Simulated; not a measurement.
# IrTa, r2SCAN: a self-consistent calculation at fixed positions

Program: an electronic-structure code (development build), plane waves with its own PAW datasets. The system is an isolated atom, molecule or cluster in a periodic box.

## Input

Lengths are in Å, energies in eV and positions fractional. Keys for the starting density, mixing and convergence are left out.

```yaml
crystal:
  lattice:
    - [8.589289, 0.0, 0.0]
    - [0.0, 9.83142, 0.0]
    - [0.0, 0.0, 12.288206]
  atoms:
    - { symbol: Ir, position: [0.469389726, 0.558802889, 0.670316178], spin: 3.0 }
    - { symbol: Ta, position: [0.530610274, 0.441197111, 0.329683822], spin: 3.0 }
kpoints:
  mp_grid: { grid: [1, 1, 1], shift: [0.0, 0.0, 0.0] }
magnetization:
  spin_polarized: true
scf:
  occupations: { method: fermi_dirac }
hamiltonian:
  pseudopotentials: { kind: paw }
  xc: r2scan
basis:
  ecutwfc: 500
```

## Result

- Free energy: -21878.3161 eV per cell, -10939.1581 eV per atom (its zero depends on the PAW datasets)
- Energy extrapolated to zero smearing: -21878.2436 eV per cell
- Valence electrons: 30
- k-points at the start of the run: 1
- Spin: collinear
- Total spin moment of the cell: about 7.0 μB

Electrons near each atom are the smooth valence density's integral over a sphere (radii in Å: Ir 1.40, Ta 1.40). The spheres may overlap, only waves up to 11 Å⁻¹ are summed, and the values aren't ionic charges. The spin moments are the program's own, from other spheres that don't overlap.

| Atom | Electrons | Spin moment, μB |
|---|---|---|
| Ir 1 | 15.29 | 2.64 |
| Ta 2 | 10.84 | 3.80 |

Long-wave Fourier components of the smooth valence density, as its integral over the cell times exp(-iG·r), in electrons:

| h k l | d, Å | Re | Im |
|---|---|---|---|
| 0 0 1 | 12.288 | -13.9 | 3.87 |
| 0 1 0 | 9.831 | -26.2 | 1.58 |
| 1 0 0 | 8.589 | -27.0 | -0.83 |
| 0 1 1 | 7.677 | 3.61 | -4.27 |
| 0 1 -1 | 7.677 | 20.6 | 2.77 |
| 1 0 1 | 7.040 | 16.9 | -3.28 |
| 1 0 -1 | 7.040 | 8.09 | 4.07 |
| 1 1 0 | 6.468 | 25.4 | -0.75 |
| 1 -1 0 | 6.468 | 21.9 | 2.26 |
| 0 0 2 | 6.144 | -13.6 | -3.57 |
| 1 1 1 | 5.724 | -7.97 | 3.93 |
| 1 1 -1 | 5.724 | -15.6 | -3.24 |
| 1 -1 1 | 5.724 | -21.7 | 2.03 |
| 1 -1 -1 | 5.724 | 1.44 | -4.14 |

This state isn't known to be the ground state.
